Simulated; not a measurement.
# Al2TbPd, PBE: a self-consistent calculation at fixed positions

Program: an electronic-structure code (development build), plane waves with its own PAW datasets. The cell is a known structure type with other elements put in, then strained and with its atoms displaced. It was generated, and needn't be a real material.

## Input

Lengths are in Å, energies in eV and positions fractional. Keys for the starting density, mixing and convergence are left out.

```yaml
crystal:
  lattice:
    - [0.039059, 3.398748, 3.357198]
    - [3.394638, 0.024576, 3.371681]
    - [3.392066, 3.410659, 0.027148]
  atoms:
    - { symbol: Al, position: [0.237616, 0.232318, 0.258969] }
    - { symbol: Al, position: [0.738916, 0.75345, 0.733048] }
    - { symbol: Tb, position: [0.058248, 0.990362, 0.033008] }
    - { symbol: Pd, position: [0.533698, 0.450177, 0.451063] }
kpoints:
  mp_grid: { grid: [5, 5, 5], shift: [0.0, 0.5, 0.5] }
magnetization:
  spin_polarized: false
scf:
  occupations: { method: fermi_dirac }
  lower_state_search: "off"
hamiltonian:
  pseudopotentials: { kind: paw }
  xc: pbe
basis:
  ecutwfc: 420
```

## Result

- Free energy: -17987.7402 eV per cell, -4496.9350 eV per atom (its zero depends on the PAW datasets)
- Energy extrapolated to zero smearing: -17987.3397 eV per cell
- Valence electrons: 43
- k-points at the start of the run: 63
- Spin: not polarised

Electrons near each atom are the smooth valence density's integral over a sphere (radii in Å: Al 1.40, Tb 1.40, Pd 1.40). The spheres may overlap, only waves up to 11 Å⁻¹ are summed, and the values aren't ionic charges.

| Atom | Electrons |
|---|---|
| Al 1 | 2.09 |
| Al 2 | 2.08 |
| Tb 3 | 17.15 |
| Pd 4 | 17.25 |

Long-wave Fourier components of the smooth valence density, as its integral over the cell times exp(-iG·r), in electrons:

| h k l | d, Å | Re | Im |
|---|---|---|---|
| 1 1 1 | 3.929 | -0.65 | -12.4 |
| 0 1 0 | 3.891 | 0.82 | -3.42 |
| 0 0 1 | 3.887 | 0.18 | -7.06 |
| 1 0 0 | 3.869 | -0.61 | -2.07 |
| 1 0 1 | 3.392 | 21.8 | -5.92 |
| 0 1 1 | 3.373 | 21.3 | 5.39 |
| 1 1 0 | 3.351 | 23.1 | -2.74 |
| 1 1 2 | 2.405 | 14.3 | -0.08 |
| 1 2 1 | 2.392 | 15.6 | 2.04 |
| 2 1 1 | 2.388 | 15.2 | -5.43 |
| 0 1 -1 | 2.380 | 18.4 | 2.55 |
| 1 -1 0 | 2.379 | 16.6 | -8.54 |
| 1 0 -1 | 2.363 | 17.2 | -6.02 |
| 2 1 2 | 2.053 | -2.90 | -10.7 |

This state isn't known to be the ground state.
